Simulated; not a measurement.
# Ag, PBE: a self-consistent calculation at fixed positions

Program: an electronic-structure code (development build), plane waves with its own PAW datasets. The system is an isolated atom, molecule or cluster in a periodic box.

## Input

Lengths are in Å, energies in eV and positions fractional. Keys for the starting density, mixing and convergence are left out.

```yaml
crystal:
  lattice:
    - [7.787858, 0.0, 0.0]
    - [0.0, 9.265095, 0.0]
    - [0.0, 0.0, 5.504348]
  atoms:
    - { symbol: Ag, position: [0.669179, 0.202819, 0.770923] }
kpoints:
  mp_grid: { grid: [1, 1, 1], shift: [0.0, 0.0, 0.0] }
magnetization:
  spin_polarized: false
scf:
  occupations: { method: fermi_dirac }
  lower_state_search: "off"
hamiltonian:
  pseudopotentials: { kind: paw }
  xc: pbe
basis:
  ecutwfc: 420
```

## Result

- Free energy: -7588.1884 eV per cell, -7588.1884 eV per atom (its zero depends on the PAW datasets)
- Energy extrapolated to zero smearing: -7588.1191 eV per cell
- Valence electrons: 19
- k-points at the start of the run: 1
- Spin: not polarised

Electrons near each atom are the smooth valence density's integral over a sphere (radii in Å: Ag 1.40). The spheres may overlap, only waves up to 11 Å⁻¹ are summed, and the values aren't ionic charges.

| Atom | Electrons |
|---|---|
| Ag 1 | 17.77 |

Long-wave Fourier components of the smooth valence density, as its integral over the cell times exp(-iG·r), in electrons:

| h k l | d, Å | Re | Im |
|---|---|---|---|
| 0 1 0 | 9.265 | 5.28 | -17.3 |
| 1 0 0 | 7.788 | -8.61 | 15.5 |
| 1 1 0 | 5.962 | 11.7 | 12.2 |
| 1 -1 0 | 5.962 | -16.5 | -3.55 |
| 0 0 1 | 5.504 | 2.17 | 16.4 |
| 0 1 1 | 4.732 | 15.6 | 2.60 |
| 0 1 -1 | 4.732 | -14.4 | -6.58 |
| 0 2 0 | 4.633 | -13.1 | -8.82 |
| 1 0 1 | 4.495 | -14.5 | -5.72 |
| 1 0 -1 | 4.495 | 12.5 | 9.29 |
| 1 1 1 | 4.044 | -9.32 | 11.7 |
| 1 1 -1 | 4.044 | 12.0 | -8.87 |
| 1 -1 1 | 4.044 | 1.19 | -14.9 |
| 1 -1 -1 | 4.044 | -5.03 | 14.1 |

This state isn't known to be the ground state.
